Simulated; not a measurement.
# Pr2Se2S4, PBE +U: a self-consistent calculation at fixed positions

Program: an electronic-structure code (development build), plane waves with its own PAW datasets. The cell is a known structure type with other elements put in, at an estimated volume. It was generated, and needn't be a real material.

## Input

Lengths are in Å, energies in eV and positions fractional. Keys for the starting density, mixing and convergence are left out.

```yaml
crystal:
  lattice:
    - [4.01494536, 0.0, 0.0]
    - [2.00747217, -11.79142814, 0.0]
    - [0.0, 0.0, -4.02436535]
  atoms:
    - { symbol: Pr, position: [0.17723, 0.64554, 0.75], spin: 2.0 }
    - { symbol: Pr, position: [0.82277, 0.35446, 0.25], spin: -2.0 }
    - { symbol: Se, position: [0.29641, 0.40718, 0.75] }
    - { symbol: Se, position: [0.70359, 0.59282, 0.25] }
    - { symbol: S, position: [0.92758, 0.14484, 0.75] }
    - { symbol: S, position: [0.07242, 0.85516, 0.25] }
    - { symbol: S, position: [0.57262, 0.85476, 0.75] }
    - { symbol: S, position: [0.42738, 0.14524, 0.25] }
kpoints:
  mp_grid: { grid: [5, 2, 5], shift: [0.5, 0.5, 0.5] }
magnetization:
  spin_polarized: true
scf:
  occupations: { method: fermi_dirac, width: 0.0165 }
hamiltonian:
  pseudopotentials: { kind: paw }
  xc: pbe
  hubbard:
    projectors: all-electron-ortho-atomic
    sites: [{ species: Pr, l: f, u_eff: 3.04 }]
basis:
  ecutwfc: 420
```

## Result

- Free energy: -28421.3875 eV per cell, -3552.6734 eV per atom (its zero depends on the PAW datasets)
- Energy extrapolated to zero smearing: -28421.3864 eV per cell
- Valence electrons: 82
- k-points at the start of the run: 15
- Spin: collinear
- Total spin moment of the cell: about 0.0 μB

Electrons near each atom are the smooth valence density's integral over a sphere (radii in Å: Pr 1.40, Se 1.40, S 1.32). The spheres may overlap, only waves up to 11 Å⁻¹ are summed, and the values aren't ionic charges. The spin moments are the program's own, from other spheres that don't overlap.

| Atom | Electrons | Spin moment, μB |
|---|---|---|
| Pr 1 | 10.38 | 1.97 |
| Pr 2 | 10.38 | -1.97 |
| Se 3 | 15.25 | 0.02 |
| Se 4 | 15.25 | -0.02 |
| S 5 | 4.91 | 0.01 |
| S 6 | 4.91 | -0.01 |
| S 7 | 4.91 | -0.01 |
| S 8 | 4.91 | 0.01 |

Long-wave Fourier components of the smooth valence density, as its integral over the cell times exp(-iG·r), in electrons:

| h k l | d, Å | Re | Im |
|---|---|---|---|
| 0 1 0 | 11.791 | -26.8 | 0.00 |
| 0 2 0 | 5.896 | 1.44 | 0.00 |
| 1 0 0 | 3.958 | -0.53 | 0.00 |
| 1 1 0 | 3.958 | -0.53 | 0.00 |
| 0 3 0 | 3.930 | 5.40 | 0.00 |
| 0 1 1 | 3.809 | 2.04 | 0.00 |
| 0 1 -1 | 3.809 | -2.04 | 0.00 |
| 1 2 0 | 3.576 | 5.06 | 0.00 |
| 1 -1 0 | 3.576 | 5.06 | 0.00 |
| 0 2 1 | 3.324 | -9.12 | 0.00 |
| 0 2 -1 | 3.324 | 9.12 | 0.00 |
| 1 3 0 | 3.057 | -13.3 | 0.00 |
| 1 -2 0 | 3.057 | -13.3 | 0.00 |
| 0 4 0 | 2.948 | -32.3 | 0.00 |

This state isn't known to be the ground state. An open f shell has many self-consistent states, and a run often ends in a higher one.
